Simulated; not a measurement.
# Ga2Os, PBE: a self-consistent calculation at fixed positions

Program: an electronic-structure code (development build), plane waves with its own PAW datasets. The cell is disordered. It was generated, and needn't be a real material.

## Input

Lengths are in Å, energies in eV and positions fractional. Keys for the starting density, mixing and convergence are left out.

```yaml
crystal:
  lattice:
    - [3.76115, -0.325191, -0.692771]
    - [0.228399, 3.985296, 0.212289]
    - [-0.100424, -0.475732, 3.155034]
  atoms:
    - { symbol: Ga, position: [0.814141, 0.84288, 0.646277] }
    - { symbol: Ga, position: [0.374761, 0.901091, 0.068074] }
    - { symbol: Os, position: [0.97711, 0.383192, 0.145784] }
kpoints:
  mp_grid: { grid: [5, 5, 6], shift: [0.5, 0.5, 0.5] }
magnetization:
  spin_polarized: false
scf:
  occupations: { method: fermi_dirac }
  lower_state_search: "off"
hamiltonian:
  pseudopotentials: { kind: paw }
  xc: pbe
basis:
  ecutwfc: 420
```

## Result

- Free energy: -18947.9050 eV per cell, -6315.9683 eV per atom (its zero depends on the PAW datasets)
- Energy extrapolated to zero smearing: -18947.8591 eV per cell
- Valence electrons: 42
- k-points at the start of the run: 75
- Spin: not polarised

Electrons near each atom are the smooth valence density's integral over a sphere (radii in Å: Ga 1.40, Os 1.40). The spheres may overlap, only waves up to 11 Å⁻¹ are summed, and the values aren't ionic charges.

| Atom | Electrons |
|---|---|
| Ga 1 | 12.73 |
| Ga 2 | 12.53 |
| Os 3 | 14.83 |

Long-wave Fourier components of the smooth valence density, as its integral over the cell times exp(-iG·r), in electrons:

| h k l | d, Å | Re | Im |
|---|---|---|---|
| 0 1 0 | 3.971 | 5.54 | 6.92 |
| 1 0 0 | 3.757 | 7.72 | 3.71 |
| 0 0 1 | 3.112 | 8.59 | -3.93 |
| 1 -1 0 | 2.813 | -6.99 | 4.80 |
| 1 0 -1 | 2.676 | 5.23 | -8.39 |
| 1 1 0 | 2.652 | -11.1 | -7.29 |
| 0 1 -1 | 2.588 | 7.45 | -8.26 |
| 0 1 1 | 2.331 | -6.53 | 2.14 |
| 1 1 -1 | 2.273 | 11.0 | -14.1 |
| 1 0 1 | 2.190 | -9.78 | -8.62 |
| 1 -1 -1 | 2.169 | -15.0 | -12.5 |
| 1 -1 1 | 2.013 | -12.2 | 11.6 |
| 0 2 0 | 1.986 | 0.02 | 17.8 |
| 2 0 0 | 1.878 | -0.27 | 12.6 |

This state isn't known to be the ground state.
